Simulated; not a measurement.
# O3Ti2, a composed functional: a self-consistent calculation at fixed positions

Program: an electronic-structure code (development build), plane waves with its own PAW datasets. The system is an isolated atom, molecule or cluster in a periodic box.

## Input

Lengths are in Å, energies in eV and positions fractional. Keys for the starting density, mixing and convergence are left out.

```yaml
crystal:
  lattice:
    - [11.431474, 0.0, 0.0]
    - [0.0, 11.431474, 0.0]
    - [0.0, 0.0, 11.431474]
  atoms:
    - { symbol: O, position: [0.5, 0.5, 0.5], spin: 0.6 }
    - { symbol: Ti, position: [0.665019525, 0.5, 0.471372523], spin: 1.0 }
    - { symbol: O, position: [0.665019525, 0.5, 0.322226902], spin: 0.6 }
    - { symbol: Ti, position: [0.334980475, 0.5, 0.471372523], spin: 4.0 }
    - { symbol: O, position: [0.334980475, 0.5, 0.322226902], spin: 0.6 }
kpoints:
  mp_grid: { grid: [1, 1, 1], shift: [0.0, 0.0, 0.0] }
magnetization:
  spin_polarized: true
scf:
  occupations: { method: fermi_dirac }
hamiltonian:
  pseudopotentials: { kind: paw }
  xc: { exchange: { pbe: 0.68, slater: 0.32 }, correlation: lda }
basis:
  ecutwfc: 420
```

## Result

- Free energy: -6704.1287 eV per cell, -1340.8257 eV per atom (its zero depends on the PAW datasets)
- Valence electrons: 42
- Spin: collinear
- Total spin moment of the cell: about 0.0 μB

Electrons near each atom are the smooth valence density's integral over a sphere (radii in Å: O 0.95, Ti 1.40). The spheres may overlap, only waves up to 11 Å⁻¹ are summed, and the values aren't ionic charges. The spin moments are the program's own, from other spheres that don't overlap.

| Atom | Electrons | Spin moment, μB |
|---|---|---|
| O 1 | 5.63 | 0.00 |
| Ti 2 | 11.55 | 0.33 |
| O 3 | 5.56 | -0.06 |
| Ti 4 | 11.55 | -0.33 |
| O 5 | 5.56 | 0.06 |

Long-wave Fourier components of the smooth valence density, as its integral over the cell times exp(-iG·r), in electrons:

| h k l | d, Å | Re | Im |
|---|---|---|---|
| 0 0 1 | 11.431 | -33.1 | -15.3 |
| 0 1 0 | 11.431 | -40.6 | 0.00 |
| 1 0 0 | 11.431 | -23.9 | 0.00 |
| 0 1 1 | 8.083 | 32.0 | 14.8 |
| 0 1 -1 | 8.083 | 32.0 | -14.8 |
| 1 0 1 | 8.083 | 19.5 | 7.49 |
| 1 0 -1 | 8.083 | 19.5 | -7.49 |
| 1 1 0 | 8.083 | 23.1 | 0.00 |
| 1 -1 0 | 8.083 | 23.1 | 0.00 |
| 1 1 1 | 6.600 | -18.9 | -7.27 |
| 1 1 -1 | 6.600 | -18.9 | 7.27 |
| 1 -1 1 | 6.600 | -18.9 | -7.27 |
| 1 -1 -1 | 6.600 | -18.9 | 7.27 |
| 0 0 2 | 5.716 | 16.9 | 16.1 |

This state isn't known to be the ground state.
